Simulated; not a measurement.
# P2Cu2Hf2Mo2Ta2N2, a composed functional: a self-consistent calculation at fixed positions

Program: an electronic-structure code (development build), plane waves with its own PAW datasets. The cell is a stack of two films. It was generated, and needn't be a real material.

## Input

Lengths are in Å, energies in eV and positions fractional. Keys for the starting density, mixing and convergence are left out.

```yaml
crystal:
  lattice:
    - [7.364337, 0.016588, -0.207632]
    - [0.479463, -4.163731, 0.096394]
    - [-0.229024, -0.227745, 8.671471]
  atoms:
    - { symbol: P, position: [0.123557, 0.783305, 0.260629] }
    - { symbol: P, position: [0.339078, 0.161641, 0.557177] }
    - { symbol: Cu, position: [0.585746, 0.541393, 0.064909] }
    - { symbol: Cu, position: [0.8068, 0.933399, 0.368718] }
    - { symbol: Hf, position: [0.216321, 0.222846, 0.07612] }
    - { symbol: Hf, position: [0.4448, 0.638034, 0.386675] }
    - { symbol: Mo, position: [0.182446, 0.007682, 0.804433] }
    - { symbol: Mo, position: [0.376102, 0.501799, 0.784568] }
    - { symbol: Ta, position: [0.607671, 0.02802, 0.79317] }
    - { symbol: Ta, position: [0.939958, 0.528638, 0.778345] }
    - { symbol: "N", position: [0.888306, 0.032529, 0.789285] }
    - { symbol: "N", position: [0.667084, 0.540575, 0.791172] }
kpoints:
  mp_grid: { grid: [3, 4, 2], shift: [0.0, 0.0, 0.0] }
magnetization:
  spin_polarized: false
scf:
  occupations: { method: fermi_dirac }
  lower_state_search: "off"
hamiltonian:
  pseudopotentials: { kind: paw }
  xc: { exchange: r2scan, correlation: pbe }
basis:
  ecutwfc: 500
```

## Result

- Free energy: -76825.3517 eV per cell, -6402.1126 eV per atom (its zero depends on the PAW datasets)
- Energy extrapolated to zero smearing: -76825.2323 eV per cell
- Valence electrons: 164
- k-points at the start of the run: 14
- Spin: not polarised

Electrons near each atom are the smooth valence density's integral over a sphere (radii in Å: P 1.39, Cu 1.40, Hf 1.40, Mo 1.40, Ta 1.40, N 1.02). The spheres may overlap, only waves up to 11 Å⁻¹ are summed, and the values aren't ionic charges.

| Atom | Electrons |
|---|---|
| P 1 | 4.55 |
| P 2 | 4.64 |
| Cu 3 | 18.14 |
| Cu 4 | 18.01 |
| Hf 5 | 23.81 |
| Hf 6 | 23.69 |
| Mo 7 | 13.06 |
| Mo 8 | 13.01 |
| Ta 9 | 11.38 |
| Ta 10 | 11.32 |
| N 11 | 5.03 |
| N 12 | 5.07 |

Long-wave Fourier components of the smooth valence density, as its integral over the cell times exp(-iG·r), in electrons:

| h k l | d, Å | Re | Im |
|---|---|---|---|
| 0 0 1 | 8.653 | 17.9 | 6.09 |
| 1 0 0 | 7.308 | -26.6 | -13.8 |
| 1 0 -1 | 5.756 | 3.65 | -23.9 |
| 1 0 1 | 5.425 | 3.91 | -5.66 |
| 0 0 2 | 4.326 | -16.5 | 29.3 |
| 0 1 0 | 4.160 | -8.33 | 6.54 |
| 0 1 1 | 3.829 | 0.06 | -25.9 |
| 1 0 -2 | 3.825 | 4.90 | -1.88 |
| 1 1 0 | 3.808 | 9.75 | -10.7 |
| 0 1 -1 | 3.675 | -21.7 | -28.8 |
| 2 0 0 | 3.654 | -8.19 | 1.03 |
| 1 0 2 | 3.628 | -29.3 | -12.4 |
| 1 1 1 | 3.507 | -16.1 | -28.5 |
| 1 1 -1 | 3.464 | -12.8 | -12.8 |

This state isn't known to be the ground state.
